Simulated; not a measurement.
# Te4Pb2Al2, a composed functional: a self-consistent calculation at fixed positions

Program: an electronic-structure code (development build), plane waves with its own PAW datasets. The cell is a known structure type with other elements put in, then strained and with its atoms displaced. It was generated, and needn't be a real material.

## Input

Lengths are in Å, energies in eV and positions fractional. Keys for the starting density, mixing and convergence are left out.

```yaml
crystal:
  lattice:
    - [-0.008714, 6.36257, 0.043412]
    - [6.216093, -0.008714, -0.039254]
    - [3.142457, 3.134053, -6.147512]
  atoms:
    - { symbol: Te, position: [0.375517, 0.38835, 0.741115] }
    - { symbol: Te, position: [0.625208, 0.116496, 0.256518] }
    - { symbol: Te, position: [0.878798, 0.860109, 0.755494] }
    - { symbol: Te, position: [0.119764, 0.645446, 0.261034] }
    - { symbol: Pb, position: [0.97461, 0.003797, 0.006237] }
    - { symbol: Pb, position: [0.746337, 0.245624, 0.498901] }
    - { symbol: Al, position: [0.485809, 0.469173, 0.001265] }
    - { symbol: Al, position: [0.224924, 0.732818, 0.535103] }
kpoints:
  mp_grid: { grid: [3, 3, 3], shift: [0.0, 0.5, 0.0] }
magnetization:
  spin_polarized: false
scf:
  occupations: { method: cold, width: 0.1071 }
  lower_state_search: "off"
hamiltonian:
  pseudopotentials: { kind: paw }
  xc: { exchange: { slater: 0.38, rpbe: 0.62 }, correlation: lda }
basis:
  ecutwfc: 420
```

## Result

- Free energy: -52649.4981 eV per cell, -6581.1873 eV per atom (its zero depends on the PAW datasets)
- Energy extrapolated to zero smearing: -52649.4979 eV per cell
- Valence electrons: 98
- k-points at the start of the run: 14
- Spin: not polarised

Electrons near each atom are the smooth valence density's integral over a sphere (radii in Å: Te 1.40, Pb 1.40, Al 1.40). The spheres may overlap, only waves up to 11 Å⁻¹ are summed, and the values aren't ionic charges.

| Atom | Electrons |
|---|---|
| Te 1 | 14.38 |
| Te 2 | 14.39 |
| Te 3 | 14.36 |
| Te 4 | 14.29 |
| Pb 5 | 12.37 |
| Pb 6 | 12.30 |
| Al 7 | 2.00 |
| Al 8 | 2.13 |

Long-wave Fourier components of the smooth valence density, as its integral over the cell times exp(-iG·r), in electrons:

| h k l | d, Å | Re | Im |
|---|---|---|---|
| 0 0 1 | 6.149 | -1.79 | -0.12 |
| 1 0 0 | 5.683 | 9.97 | 11.3 |
| 1 0 1 | 5.619 | 11.0 | -7.31 |
| 0 1 1 | 5.576 | 9.89 | 5.44 |
| 0 1 0 | 5.519 | 9.68 | -6.74 |
| 1 -1 0 | 4.452 | -0.07 | -0.06 |
| 1 1 1 | 4.440 | -0.18 | -1.24 |
| 1 -1 -1 | 3.638 | 21.1 | -41.4 |
| 1 1 0 | 3.601 | 20.0 | 45.5 |
| 1 1 2 | 3.599 | 16.8 | -42.0 |
| 1 -1 1 | 3.574 | 19.4 | 44.0 |
| 1 0 -1 | 3.468 | 7.52 | -5.41 |
| 0 1 2 | 3.442 | 6.29 | -10.3 |
| 1 0 2 | 3.425 | 5.88 | 10.1 |

This state isn't known to be the ground state.
